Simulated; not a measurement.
# GeCs2, a composed functional: a self-consistent calculation at fixed positions

Program: an electronic-structure code (development build), plane waves with its own PAW datasets. The cell is a known structure type with other elements put in, then strained and with its atoms displaced. It was generated, and needn't be a real material.

## Input

Lengths are in Å, energies in eV and positions fractional. Keys for the starting density, mixing and convergence are left out.

```yaml
crystal:
  lattice:
    - [2.07434, 3.610171, -0.000965]
    - [-2.08228, 3.614755, 0.024823]
    - [-0.042397, 0.022646, 6.911667]
  atoms:
    - { symbol: Ge, position: [0.002883, 0.010578, 0.008509] }
    - { symbol: Cs, position: [0.374032, 0.387565, 0.276817] }
    - { symbol: Cs, position: [0.656097, 0.70425, 0.739411] }
kpoints:
  mp_grid: { grid: [5, 5, 3], shift: [0.5, 0.5, 0.0] }
magnetization:
  spin_polarized: false
scf:
  occupations: { method: cold, width: 0.095 }
  lower_state_search: "off"
hamiltonian:
  pseudopotentials: { kind: paw }
  xc: { exchange: slater, correlation: pbe }
basis:
  ecutwfc: 420
```

## Result

- Free energy: -15061.3905 eV per cell, -5020.4635 eV per atom (its zero depends on the PAW datasets)
- Energy extrapolated to zero smearing: -15061.3894 eV per cell
- Valence electrons: 32
- k-points at the start of the run: 38
- Spin: not polarised

Electrons near each atom are the smooth valence density's integral over a sphere (radii in Å: Ge 1.40, Cs 1.40). The spheres may overlap, only waves up to 11 Å⁻¹ are summed, and the values aren't ionic charges.

| Atom | Electrons |
|---|---|
| Ge 1 | 12.84 |
| Cs 2 | 6.72 |
| Cs 3 | 6.73 |

Long-wave Fourier components of the smooth valence density, as its integral over the cell times exp(-iG·r), in electrons:

| h k l | d, Å | Re | Im |
|---|---|---|---|
| 0 0 1 | 6.911 | 11.3 | -0.61 |
| 1 1 0 | 3.612 | 8.32 | 0.06 |
| 0 1 0 | 3.606 | 6.41 | 0.57 |
| 1 0 0 | 3.599 | 5.55 | 0.29 |
| 0 0 2 | 3.456 | 3.04 | -0.37 |
| 0 1 1 | 3.216 | 5.11 | 0.48 |
| 1 1 1 | 3.210 | 15.9 | -4.12 |
| 1 0 -1 | 3.202 | 15.7 | 0.11 |
| 1 1 -1 | 3.193 | 4.32 | 1.63 |
| 1 0 1 | 3.183 | 5.46 | -0.07 |
| 0 1 -1 | 3.179 | 15.7 | -1.51 |
| 0 1 2 | 2.513 | 11.0 | -2.53 |
| 1 1 2 | 2.505 | 8.46 | -1.65 |
| 1 0 -2 | 2.502 | 9.99 | 0.77 |

This state isn't known to be the ground state.
